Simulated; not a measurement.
# GaI, a composed functional: a self-consistent calculation at fixed positions

Program: an electronic-structure code (development build), plane waves with its own PAW datasets. The cell is a known structure type with other elements put in, at an estimated volume. It was generated, and needn't be a real material.

## Input

Lengths are in Å, energies in eV and positions fractional. Keys for the starting density, mixing and convergence are left out.

```yaml
crystal:
  lattice:
    - [0.0, 3.257492, 3.257492]
    - [3.257492, 0.0, 3.257492]
    - [3.257492, 3.257492, 0.0]
  atoms:
    - { symbol: Ga, position: [0.0, 0.0, 0.0] }
    - { symbol: I, position: [0.25, 0.25, 0.25] }
kpoints:
  mp_grid: { grid: [3, 3, 3], shift: [0, 0, 0] }
magnetization:
  spin_polarized: false
scf:
  occupations: { method: fermi_dirac }
hamiltonian:
  pseudopotentials: { kind: paw }
  xc: { preset: r2scan0, exx: 0.23 }
basis:
  ecutwfc: 500
```

## Result

The hybrid ran on the mesh above. Its free energy and density were then corrected to a 5×5×5 mesh, by adding the change that an r2SCAN run showed between the two meshes.

- Free energy: -11316.8166 eV per cell, -5658.4083 eV per atom (its zero depends on the PAW datasets)
- Valence electrons: 30
- k-points at the start of the run: 4
- Spin: not polarised

Electrons near each atom are the smooth valence density's integral over a sphere (radii in Å: Ga 1.40, I 1.40). The spheres may overlap, only waves up to 11 Å⁻¹ are summed, and the values aren't ionic charges.

| Atom | Electrons |
|---|---|
| Ga 1 | 11.74 |
| I 2 | 15.21 |

Long-wave Fourier components of the smooth valence density, as the integral over the cell of the density times exp(-iG·r), in electrons:

| h k l | d, Å | Re | Im |
|---|---|---|---|
| 0 0 1 | 3.761 | 10.1 | -12.0 |
| 0 1 0 | 3.761 | 10.1 | -12.0 |
| 1 0 0 | 3.761 | 10.1 | -12.0 |
| 1 1 1 | 3.761 | 10.1 | 12.0 |
| 0 1 1 | 3.257 | -1.31 | 0.00 |
| 1 0 1 | 3.257 | -1.31 | 0.00 |
| 1 1 0 | 3.257 | -1.31 | 0.00 |
| 0 1 -1 | 2.303 | 15.5 | 0.00 |
| 1 0 -1 | 2.303 | 15.5 | 0.00 |
| 1 1 2 | 2.303 | 15.5 | 0.00 |
| 1 -1 0 | 2.303 | 15.5 | 0.00 |
| 1 2 1 | 2.303 | 15.5 | 0.00 |
| 2 1 1 | 2.303 | 15.5 | 0.00 |
| 0 1 2 | 1.964 | 6.90 | 6.27 |

This state isn't known to be the ground state.
